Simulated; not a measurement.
# Sb2Lu2, PBE0: a self-consistent calculation at fixed positions

Program: an electronic-structure code (development build), plane waves with its own PAW datasets. The cell is a crystal's, with a point defect. It was generated, and needn't be a real material.

## Input

Lengths are in Å, energies in eV and positions fractional. Keys for the starting density, mixing and convergence are left out.

```yaml
crystal:
  lattice:
    - [-3.18282, -0.00471, 3.174308]
    - [3.156083, -0.009792, 3.147571]
    - [-0.005083, 6.296666, -0.014502]
  atoms:
    - { symbol: Sb, position: [0.029797, 0.005975, 0.989127] }
    - { symbol: Lu, position: [0.540542, 0.489786, 0.489231] }
    - { symbol: Sb, position: [0.972732, 0.006587, 0.505881] }
    - { symbol: Lu, position: [0.519952, 0.502314, 0.015012] }
kpoints:
  mp_grid: { grid: [3, 3, 2], shift: [0, 0, 0] }
magnetization:
  spin_polarized: false
scf:
  occupations: { method: fermi_dirac }
hamiltonian:
  pseudopotentials: { kind: paw }
  xc: pbe0
basis:
  ecutwfc: 420
```

## Result

The hybrid ran on the mesh above. Its free energy and density were then corrected to a 4×4×3 mesh, by adding the change that a PBE run showed between the two meshes.

- Free energy: -42436.5293 eV per cell, -10609.1323 eV per atom (its zero depends on the PAW datasets)
- Valence electrons: 80
- k-points at the start of the run: 10
- Spin: not polarised

Electrons near each atom are the smooth valence density's integral over a sphere (radii in Å: Sb 1.40, Lu 1.40). The spheres may overlap, only waves up to 11 Å⁻¹ are summed, and the values aren't ionic charges.

| Atom | Electrons |
|---|---|
| Sb 1 | 13.14 |
| Lu 2 | 22.82 |
| Sb 3 | 13.16 |
| Lu 4 | 22.78 |

Long-wave Fourier components of the smooth valence density, as its integral over the cell times exp(-iG·r), in electrons:

| h k l | d, Å | Re | Im |
|---|---|---|---|
| 0 0 1 | 6.297 | -0.08 | -2.26 |
| 1 0 0 | 4.495 | -17.5 | 7.60 |
| 0 1 0 | 4.457 | -17.9 | -1.94 |
| 1 0 -1 | 3.662 | -1.08 | -10.2 |
| 1 0 1 | 3.655 | 0.15 | -2.05 |
| 0 1 -1 | 3.646 | 0.00 | -2.62 |
| 0 1 1 | 3.631 | -0.03 | 5.66 |
| 1 -1 0 | 3.169 | 52.4 | -6.95 |
| 1 1 0 | 3.161 | 52.9 | -6.67 |
| 0 0 2 | 3.148 | 53.2 | -0.33 |
| 1 -1 1 | 2.833 | 0.28 | -1.43 |
| 1 1 -1 | 2.830 | 0.28 | -0.33 |
| 1 -1 -1 | 2.829 | 1.29 | 2.08 |
| 1 1 1 | 2.820 | -0.41 | -3.91 |

This state isn't known to be the ground state.
